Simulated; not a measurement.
# La4K4Na4, BLYP: a self-consistent calculation at fixed positions

Program: an electronic-structure code (development build), plane waves with its own PAW datasets. The cell is a known structure type with other elements put in, at an estimated volume. It was generated, and needn't be a real material.

## Input

Lengths are in Å, energies in eV and positions fractional. Keys for the starting density, mixing and convergence are left out.

```yaml
crystal:
  lattice:
    - [8.549729, 0.0, 0.0]
    - [0.0, 5.151309, 0.0]
    - [0.0, 0.0, 9.296237]
  atoms:
    - { symbol: La, position: [0.2886, 0.25, 0.8934] }
    - { symbol: La, position: [0.2114, 0.75, 0.3934] }
    - { symbol: La, position: [0.7886, 0.25, 0.6066] }
    - { symbol: La, position: [0.7114, 0.75, 0.1066] }
    - { symbol: K, position: [0.0133, 0.25, 0.1847] }
    - { symbol: K, position: [0.4867, 0.75, 0.6847] }
    - { symbol: K, position: [0.5133, 0.25, 0.3153] }
    - { symbol: K, position: [0.9867, 0.75, 0.8153] }
    - { symbol: Na, position: [0.147, 0.25, 0.5751] }
    - { symbol: Na, position: [0.353, 0.75, 0.0751] }
    - { symbol: Na, position: [0.647, 0.25, 0.9249] }
    - { symbol: Na, position: [0.853, 0.75, 0.4249] }
kpoints:
  mp_grid: { grid: [2, 4, 2], shift: [0.0, 0.5, 0.5] }
magnetization:
  spin_polarized: false
scf:
  occupations: { method: fermi_dirac, width: 0.1082 }
  lower_state_search: "off"
hamiltonian:
  pseudopotentials: { kind: paw }
  xc: blyp
basis:
  ecutwfc: 420
```

## Result

- Free energy: -37197.9102 eV per cell, -3099.8259 eV per atom (its zero depends on the PAW datasets)
- Energy extrapolated to zero smearing: -37197.5566 eV per cell
- Valence electrons: 116
- k-points at the start of the run: 4
- Spin: not polarised

Electrons near each atom are the smooth valence density's integral over a sphere (radii in Å: La 1.40, K 1.40, Na 1.40). The spheres may overlap, only waves up to 11 Å⁻¹ are summed, and the values aren't ionic charges.

| Atom | Electrons |
|---|---|
| La 1 | 8.26 |
| La 2 | 8.26 |
| La 3 | 8.26 |
| La 4 | 8.26 |
| K 5 | 7.91 |
| K 6 | 7.91 |
| K 7 | 7.91 |
| K 8 | 7.91 |
| Na 9 | 8.51 |
| Na 10 | 8.51 |
| Na 11 | 8.51 |
| Na 12 | 8.51 |

Long-wave Fourier components of the smooth valence density, as its integral over the cell times exp(-iG·r), in electrons:

| h k l | d, Å | Re | Im |
|---|---|---|---|
| 1 0 1 | 6.293 | -12.0 | 0.00 |
| 1 0 -1 | 6.293 | -12.0 | 0.00 |
| 0 0 2 | 4.648 | 5.98 | 0.00 |
| 0 1 1 | 4.506 | 6.07 | 0.00 |
| 0 1 -1 | 4.506 | -6.07 | 0.00 |
| 2 0 0 | 4.275 | -4.92 | 0.00 |
| 1 0 2 | 4.084 | 1.85 | 0.00 |
| 1 0 -2 | 4.084 | -1.85 | 0.00 |
| 1 1 1 | 3.986 | 2.46 | 0.00 |
| 1 1 -1 | 3.986 | 2.46 | 0.00 |
| 1 -1 1 | 3.986 | -2.46 | 0.00 |
| 1 -1 -1 | 3.986 | -2.46 | 0.00 |
| 2 0 1 | 3.884 | 2.50 | 0.00 |
| 2 0 -1 | 3.884 | -2.50 | 0.00 |

This state isn't known to be the ground state.
